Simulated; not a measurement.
# Rh2O6Bi2, r2SCAN +U: a self-consistent calculation at fixed positions

Program: an electronic-structure code (development build), plane waves with its own PAW datasets. The cell is a known structure type with other elements put in, at an estimated volume. It was generated, and needn't be a real material.

## Input

Lengths are in Å, energies in eV and positions fractional. Keys for the starting density, mixing and convergence are left out.

```yaml
crystal:
  lattice:
    - [0.0, 4.11297852, 4.11297852]
    - [4.11297852, 0.0, 4.11297852]
    - [4.11297852, 4.11297852, 0.0]
  atoms:
    - { symbol: Rh, position: [0.0, 0.0, 0.0], spin: 4.0 }
    - { symbol: Rh, position: [0.5, 0.5, 0.5], spin: 4.0 }
    - { symbol: O, position: [0.75, 0.25, 0.25] }
    - { symbol: O, position: [0.25, 0.75, 0.75] }
    - { symbol: O, position: [0.25, 0.75, 0.25] }
    - { symbol: O, position: [0.75, 0.25, 0.75] }
    - { symbol: O, position: [0.25, 0.25, 0.75] }
    - { symbol: O, position: [0.75, 0.75, 0.25] }
    - { symbol: Bi, position: [0.25, 0.25, 0.25] }
    - { symbol: Bi, position: [0.75, 0.75, 0.75] }
kpoints:
  mp_grid: { grid: [4, 4, 4], shift: [0.0, 0.0, 0.0] }
magnetization:
  spin_polarized: true
scf:
  occupations: { method: fermi_dirac }
hamiltonian:
  pseudopotentials: { kind: paw }
  xc: r2scan
  hubbard:
    projectors: all-electron-ortho-atomic
    sites: [{ species: Rh, l: d, u_eff: 3.1 }]
basis:
  ecutwfc: 500
```

## Result

- Free energy: -41051.6207 eV per cell, -4105.1621 eV per atom (its zero depends on the PAW datasets)
- Energy extrapolated to zero smearing: -41051.6107 eV per cell
- Valence electrons: 100
- k-points at the start of the run: 8
- Spin: collinear, with every site's spin moment under 0.01 μB

Electrons near each atom are the smooth valence density's integral over a sphere (radii in Å: Rh 1.40, O 0.95, Bi 1.40). The spheres may overlap, only waves up to 11 Å⁻¹ are summed, and the values aren't ionic charges.

| Atom | Electrons |
|---|---|
| Rh 1 | 16.44 |
| Rh 2 | 16.44 |
| O 3 | 5.61 |
| O 4 | 5.61 |
| O 5 | 5.61 |
| O 6 | 5.61 |
| O 7 | 5.61 |
| O 8 | 5.61 |
| Bi 9 | 12.26 |
| Bi 10 | 12.26 |

Long-wave Fourier components of the smooth valence density, as its integral over the cell times exp(-iG·r), in electrons:

| h k l | d, Å | Re | Im |
|---|---|---|---|
| 0 1 1 | 4.113 | 16.1 | 0.00 |
| 1 0 1 | 4.113 | 16.1 | 0.00 |
| 1 1 0 | 4.113 | 16.1 | 0.00 |
| 0 1 -1 | 2.908 | 26.7 | 0.00 |
| 1 0 -1 | 2.908 | 26.7 | 0.00 |
| 1 1 2 | 2.908 | 26.7 | 0.00 |
| 1 2 1 | 2.908 | 26.7 | 0.00 |
| 1 -1 0 | 2.908 | 26.7 | 0.00 |
| 2 1 1 | 2.908 | 26.7 | 0.00 |
| 0 0 2 | 2.375 | -17.0 | 0.00 |
| 0 2 0 | 2.375 | -17.0 | 0.00 |
| 2 0 0 | 2.375 | -17.0 | 0.00 |
| 2 2 2 | 2.375 | -17.0 | 0.00 |
| 0 2 2 | 2.057 | 41.8 | 0.00 |

This state isn't known to be the ground state.
